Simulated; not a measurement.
# Lu2N6C3, r2SCAN: a self-consistent calculation at fixed positions

Program: an electronic-structure code (development build), plane waves with its own PAW datasets. The cell is a slab in vacuum. It was generated, and needn't be a real material.

## Input

Lengths are in Å, energies in eV and positions fractional. Keys for the starting density, mixing and convergence are left out.

```yaml
crystal:
  lattice:
    - [13.262407, 0.0, 0.0]
    - [1.007425, 5.752701, 0.0]
    - [0.0, 0.0, 14.250422]
  atoms:
    - { symbol: Lu, position: [0.293378, 0.46155, 0.043656] }
    - { symbol: Lu, position: [0.07742, 0.871922, 0.093189] }
    - { symbol: "N", position: [0.141759, 0.510168, 0.120731] }
    - { symbol: "N", position: [0.340242, 0.109103, 0.123673] }
    - { symbol: "N", position: [0.594313, 0.592468, 0.071096] }
    - { symbol: "N", position: [0.250131, 0.810837, 0.096712] }
    - { symbol: "N", position: [0.707252, 0.871838, 0.042447] }
    - { symbol: "N", position: [0.45158, 0.411689, 0.101604] }
    - { symbol: C, position: [0.525245, 0.503536, 0.081775] }
    - { symbol: C, position: [0.743554, 0.03255, 0.016083] }
    - { symbol: C, position: [0.296407, 0.965623, 0.110629] }
kpoints:
  mp_grid: { grid: [2, 3, 1], shift: [0.5, 0.0, 0.0] }
magnetization:
  spin_polarized: false
scf:
  occupations: { method: cold, width: 0.102 }
  lower_state_search: "off"
hamiltonian:
  pseudopotentials: { kind: paw }
  xc: r2scan
basis:
  ecutwfc: 500
```

## Result

- Free energy: -32541.0583 eV per cell, -2958.2780 eV per atom (its zero depends on the PAW datasets)
- Energy extrapolated to zero smearing: -32541.0545 eV per cell
- Valence electrons: 92
- k-points at the start of the run: 3
- Spin: not polarised

Electrons near each atom are the smooth valence density's integral over a sphere (radii in Å: Lu 1.40, N 1.02, C 1.06). The spheres may overlap, only waves up to 11 Å⁻¹ are summed, and the values aren't ionic charges.

| Atom | Electrons |
|---|---|
| Lu 1 | 22.99 |
| Lu 2 | 22.83 |
| N 3 | 4.60 |
| N 4 | 5.54 |
| N 5 | 5.27 |
| N 6 | 5.54 |
| N 7 | 5.15 |
| N 8 | 5.24 |
| C 9 | 5.56 |
| C 10 | 4.34 |
| C 11 | 5.81 |

Long-wave Fourier components of the smooth valence density, as its integral over the cell times exp(-iG·r), in electrons:

| h k l | d, Å | Re | Im |
|---|---|---|---|
| 0 0 1 | 14.250 | 78.4 | -41.2 |
| 1 0 0 | 13.064 | -0.17 | -40.3 |
| 1 0 1 | 9.630 | -22.2 | -35.7 |
| 1 0 -1 | 9.630 | 19.7 | -30.6 |
| 0 0 2 | 7.125 | 44.7 | -65.1 |
| 2 0 0 | 6.532 | -16.3 | -11.0 |
| 1 0 2 | 6.255 | -36.3 | -19.4 |
| 1 0 -2 | 6.255 | 28.2 | -12.2 |
| 2 0 1 | 5.938 | -23.5 | -6.58 |
| 2 0 -1 | 5.938 | -8.62 | -10.3 |
| 0 1 0 | 5.753 | -7.16 | 15.5 |
| 1 1 0 | 5.636 | 22.2 | 30.2 |
| 0 1 1 | 5.334 | 0.58 | 12.7 |
| 0 1 -1 | 5.334 | -16.5 | 13.0 |

This state isn't known to be the ground state.
